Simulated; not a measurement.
# S2Tl4, a composed functional: a self-consistent calculation at fixed positions

Program: an electronic-structure code (development build), plane waves with its own PAW datasets. The cell is strained, with displaced atoms. It was generated, and needn't be a real material.

## Input

Lengths are in Å, energies in eV and positions fractional. Keys for the starting density, mixing and convergence are left out.

```yaml
crystal:
  lattice:
    - [5.955009, -0.15105, -0.016414]
    - [-3.108318, 5.275895, -0.042186]
    - [-0.021442, -0.076013, 7.846917]
  atoms:
    - { symbol: S, position: [0.336255, 0.687185, 0.268584] }
    - { symbol: S, position: [0.596801, 0.328413, 0.740475] }
    - { symbol: Tl, position: [0.021547, 0.959414, 0.963094] }
    - { symbol: Tl, position: [0.035067, 0.044453, 0.468244] }
    - { symbol: Tl, position: [0.602294, 0.306992, 0.198796] }
    - { symbol: Tl, position: [0.262752, 0.672261, 0.699765] }
kpoints:
  mp_grid: { grid: [4, 4, 3], shift: [0.5, 0.5, 0.0] }
magnetization:
  spin_polarized: false
scf:
  occupations: { method: cold, width: 0.2966 }
  lower_state_search: "off"
hamiltonian:
  pseudopotentials: { kind: paw }
  xc:
    exchange: { pbe: { weight: 1.0, kappa: 0.589, mu: 0.2027 } }
    correlation: pbe
basis:
  ecutwfc: 420
```

## Result

- Free energy: -47421.5603 eV per cell, -7903.5934 eV per atom (its zero depends on the PAW datasets)
- Energy extrapolated to zero smearing: -47421.5603 eV per cell
- Valence electrons: 64
- k-points at the start of the run: 24
- Spin: not polarised

Electrons near each atom are the smooth valence density's integral over a sphere (radii in Å: S 1.32, Tl 1.40). The spheres may overlap, only waves up to 11 Å⁻¹ are summed, and the values aren't ionic charges.

| Atom | Electrons |
|---|---|
| S 1 | 4.98 |
| S 2 | 4.99 |
| Tl 3 | 11.09 |
| Tl 4 | 11.09 |
| Tl 5 | 11.10 |
| Tl 6 | 11.10 |

Long-wave Fourier components of the smooth valence density, as its integral over the cell times exp(-iG·r), in electrons:

| h k l | d, Å | Re | Im |
|---|---|---|---|
| 0 0 1 | 7.846 | -0.99 | 0.41 |
| 1 -1 0 | 5.279 | 4.70 | -8.49 |
| 0 1 0 | 5.195 | 7.08 | -0.56 |
| 1 0 0 | 5.054 | 4.52 | -8.88 |
| 1 -1 1 | 4.389 | -3.53 | -11.4 |
| 1 -1 -1 | 4.371 | 5.94 | -5.65 |
| 0 1 -1 | 4.371 | 10.1 | 0.40 |
| 0 1 1 | 4.293 | -8.85 | -1.88 |
| 1 0 -1 | 4.277 | -9.52 | 0.32 |
| 1 0 1 | 4.220 | 6.34 | 10.8 |
| 0 0 2 | 3.923 | -5.67 | -2.64 |
| 0 1 -2 | 3.160 | 21.2 | -9.31 |
| 1 -1 2 | 3.155 | 19.6 | 11.2 |
| 1 -1 -2 | 3.142 | 22.8 | -9.30 |

This state isn't known to be the ground state.
